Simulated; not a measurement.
# La2F2Pd4, LDA: a self-consistent calculation at fixed positions

Program: an electronic-structure code (development build), plane waves with its own PAW datasets. The cell is a known structure type with other elements put in, at an estimated volume. It was generated, and needn't be a real material.

## Input

Lengths are in Å, energies in eV and positions fractional. Keys for the starting density, mixing and convergence are left out.

```yaml
crystal:
  lattice:
    - [2.18425276, 3.78323271, 0.0]
    - [-2.18425276, 3.78323271, 0.0]
    - [0.0, 0.0, 8.79814855]
  atoms:
    - { symbol: La, position: [0.3333, 0.3334, 0.25] }
    - { symbol: La, position: [0.6666, 0.6667, 0.75] }
    - { symbol: F, position: [0.0, 0.0, 0.0] }
    - { symbol: F, position: [0.0, 0.0, 0.5] }
    - { symbol: Pd, position: [0.3333, 0.3334, 0.5773] }
    - { symbol: Pd, position: [0.6666, 0.6667, 0.0773] }
    - { symbol: Pd, position: [0.3333, 0.3334, 0.9227] }
    - { symbol: Pd, position: [0.6667, 0.6667, 0.4227] }
kpoints:
  mp_grid: { grid: [5, 5, 2], shift: [0.0, 0.0, 0.5] }
magnetization:
  spin_polarized: false
scf:
  occupations: { method: fermi_dirac }
  lower_state_search: "off"
hamiltonian:
  pseudopotentials: { kind: paw }
  xc: lda
basis:
  ecutwfc: 420
```

## Result

- Free energy: -41119.2407 eV per cell, -5139.9051 eV per atom (its zero depends on the PAW datasets)
- Energy extrapolated to zero smearing: -41119.1527 eV per cell
- Valence electrons: 108
- k-points at the start of the run: 25
- Spin: not polarised

Electrons near each atom are the smooth valence density's integral over a sphere (radii in Å: La 1.40, F 0.96, Pd 1.40). The spheres may overlap, only waves up to 11 Å⁻¹ are summed, and the values aren't ionic charges.

| Atom | Electrons |
|---|---|
| La 1 | 8.32 |
| La 2 | 8.32 |
| F 3 | 6.58 |
| F 4 | 6.58 |
| Pd 5 | 17.30 |
| Pd 6 | 17.30 |
| Pd 7 | 17.30 |
| Pd 8 | 17.30 |

Long-wave Fourier components of the smooth valence density, as its integral over the cell times exp(-iG·r), in electrons:

| h k l | d, Å | Re | Im |
|---|---|---|---|
| 0 0 2 | 4.399 | 32.3 | 0.00 |
| 0 1 0 | 3.783 | -20.8 | 0.01 |
| 1 0 0 | 3.783 | -20.8 | -0.01 |
| 1 1 0 | 3.783 | -20.8 | 0.00 |
| 0 1 1 | 3.475 | 12.3 | 0.00 |
| 0 1 -1 | 3.475 | -12.3 | 0.00 |
| 1 0 1 | 3.475 | 12.3 | 0.00 |
| 1 0 -1 | 3.475 | -12.3 | 0.00 |
| 1 1 1 | 3.475 | -12.3 | 0.00 |
| 1 1 -1 | 3.475 | 12.3 | -0.01 |
| 0 1 2 | 2.868 | 1.78 | 0.00 |
| 0 1 -2 | 2.868 | 1.78 | 0.00 |
| 1 0 2 | 2.868 | 1.78 | 0.00 |
| 1 0 -2 | 2.868 | 1.78 | -0.01 |

This state isn't known to be the ground state.
